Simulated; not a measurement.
# NiSnHf, HSE06: a self-consistent calculation at fixed positions

Program: an electronic-structure code (development build), plane waves with its own PAW datasets. The cell is a known structure type with other elements put in, at an estimated volume. It was generated, and needn't be a real material.

## Input

Lengths are in Å, energies in eV and positions fractional. Keys for the starting density, mixing and convergence are left out.

```yaml
crystal:
  lattice:
    - [0.0, 3.068708, 3.068708]
    - [3.068708, 0.0, 3.068708]
    - [3.068708, 3.068708, 0.0]
  atoms:
    - { symbol: Ni, position: [0.5, 0.5, 0.5] }
    - { symbol: Sn, position: [0.0, 0.0, 0.0] }
    - { symbol: Hf, position: [0.25, 0.25, 0.25] }
kpoints:
  mp_grid: { grid: [3, 3, 3], shift: [0, 0, 0] }
magnetization:
  spin_polarized: false
scf:
  occupations: { method: fermi_dirac }
hamiltonian:
  pseudopotentials: { kind: paw }
  xc: hse06
basis:
  ecutwfc: 420
```

## Result

The hybrid ran on the mesh above. Its free energy and density were then corrected to a 5×5×5 mesh, by adding the change that a PBE run showed between the two meshes.

- Free energy: -27586.2963 eV per cell, -9195.4321 eV per atom (its zero depends on the PAW datasets)
- Valence electrons: 58
- k-points at the start of the run: 4
- Spin: not polarised

Electrons near each atom are the smooth valence density's integral over a sphere (radii in Å: Ni 1.38, Sn 1.40, Hf 1.40). The spheres may overlap, only waves up to 11 Å⁻¹ are summed, and the values aren't ionic charges.

| Atom | Electrons |
|---|---|
| Ni 1 | 17.69 |
| Sn 2 | 12.60 |
| Hf 3 | 24.26 |

Long-wave Fourier components of the smooth valence density, as its integral over the cell times exp(-iG·r), in electrons:

| h k l | d, Å | Re | Im |
|---|---|---|---|
| 0 0 1 | 3.543 | -5.38 | -19.1 |
| 0 1 0 | 3.543 | -5.38 | -19.1 |
| 1 0 0 | 3.543 | -5.38 | -19.1 |
| 1 1 1 | 3.543 | -5.38 | 19.1 |
| 0 1 1 | 3.069 | 4.52 | 0.00 |
| 1 0 1 | 3.069 | 4.52 | 0.00 |
| 1 1 0 | 3.069 | 4.52 | 0.00 |
| 0 1 -1 | 2.170 | 30.3 | 0.00 |
| 1 0 -1 | 2.170 | 30.3 | 0.00 |
| 1 1 2 | 2.170 | 30.3 | 0.00 |
| 1 2 1 | 2.170 | 30.3 | 0.00 |
| 1 -1 0 | 2.170 | 30.3 | 0.00 |
| 2 1 1 | 2.170 | 30.3 | 0.00 |
| 1 1 -1 | 1.851 | -5.18 | -11.0 |

This state isn't known to be the ground state.
